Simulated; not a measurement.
# Tl3Se3As, a composed functional: a self-consistent calculation at fixed positions

Program: an electronic-structure code (development build), plane waves with its own PAW datasets. The cell is a crystal's, with a point defect. It was generated, and needn't be a real material.

## Input

Lengths are in Å, energies in eV and positions fractional. Keys for the starting density, mixing and convergence are left out.

```yaml
crystal:
  lattice:
    - [4.933859, 2.851209, 2.36338]
    - [-4.935252, 2.850884, 2.366678]
    - [-0.000978, -5.701568, 2.364384]
  atoms:
    - { symbol: Tl, position: [0.204844, 0.20336, 0.588055] }
    - { symbol: Se, position: [0.583229, 0.202306, 0.196473] }
    - { symbol: Tl, position: [0.210095, 0.594858, 0.205302] }
    - { symbol: Se, position: [0.658219, 0.657937, 0.047265] }
    - { symbol: Tl, position: [0.039136, 0.655495, 0.651079] }
    - { symbol: Se, position: [0.655646, 0.030807, 0.646023] }
    - { symbol: As, position: [0.744696, 0.735767, 0.740825] }
kpoints:
  mp_grid: { grid: [4, 4, 4], shift: [0.0, 0.0, 0.0] }
magnetization:
  spin_polarized: false
scf:
  occupations: { method: fermi_dirac }
  lower_state_search: "off"
hamiltonian:
  pseudopotentials: { kind: paw }
  xc:
    exchange: { pbe: { weight: 1.0, kappa: 0.697, mu: 0.1932 } }
    correlation: { pbe: { weight: 1.0, beta: 0.0366 } }
basis:
  ecutwfc: 420
```

## Result

- Free energy: -55507.2440 eV per cell, -7929.6063 eV per atom (its zero depends on the PAW datasets)
- Energy extrapolated to zero smearing: -55507.1687 eV per cell
- Valence electrons: 102
- k-points at the start of the run: 36
- Spin: not polarised

Electrons near each atom are the smooth valence density's integral over a sphere (radii in Å: Tl 1.40, Se 1.40, As 1.40). The spheres may overlap, only waves up to 11 Å⁻¹ are summed, and the values aren't ionic charges.

| Atom | Electrons |
|---|---|
| Tl 1 | 11.17 |
| Se 2 | 14.68 |
| Tl 3 | 11.18 |
| Se 4 | 14.99 |
| Tl 5 | 11.54 |
| Se 6 | 15.02 |
| As 7 | 14.67 |

Long-wave Fourier components of the smooth valence density, as the integral over the cell of the density times exp(-iG·r), in electrons:

| h k l | d, Å | Re | Im |
|---|---|---|---|
| 0 1 0 | 5.461 | -2.34 | 13.0 |
| 0 0 1 | 5.460 | -3.24 | 10.6 |
| 1 0 0 | 5.458 | -12.6 | 20.8 |
| 1 0 -1 | 4.937 | 0.32 | -1.36 |
| 0 1 -1 | 4.937 | 0.50 | -0.46 |
| 1 -1 0 | 4.935 | 1.57 | -0.53 |
| 1 1 -1 | 3.663 | 4.05 | 12.6 |
| 1 -1 -1 | 3.662 | 12.3 | -17.7 |
| 1 -1 1 | 3.660 | 3.85 | 11.3 |
| 0 1 1 | 3.277 | -26.3 | 20.3 |
| 1 1 0 | 3.277 | -23.3 | 20.0 |
| 1 0 1 | 3.276 | -22.4 | 20.9 |
| 1 0 -2 | 2.942 | -5.61 | -11.7 |
| 0 2 -1 | 2.941 | -3.10 | -4.16 |

This state isn't known to be the ground state.
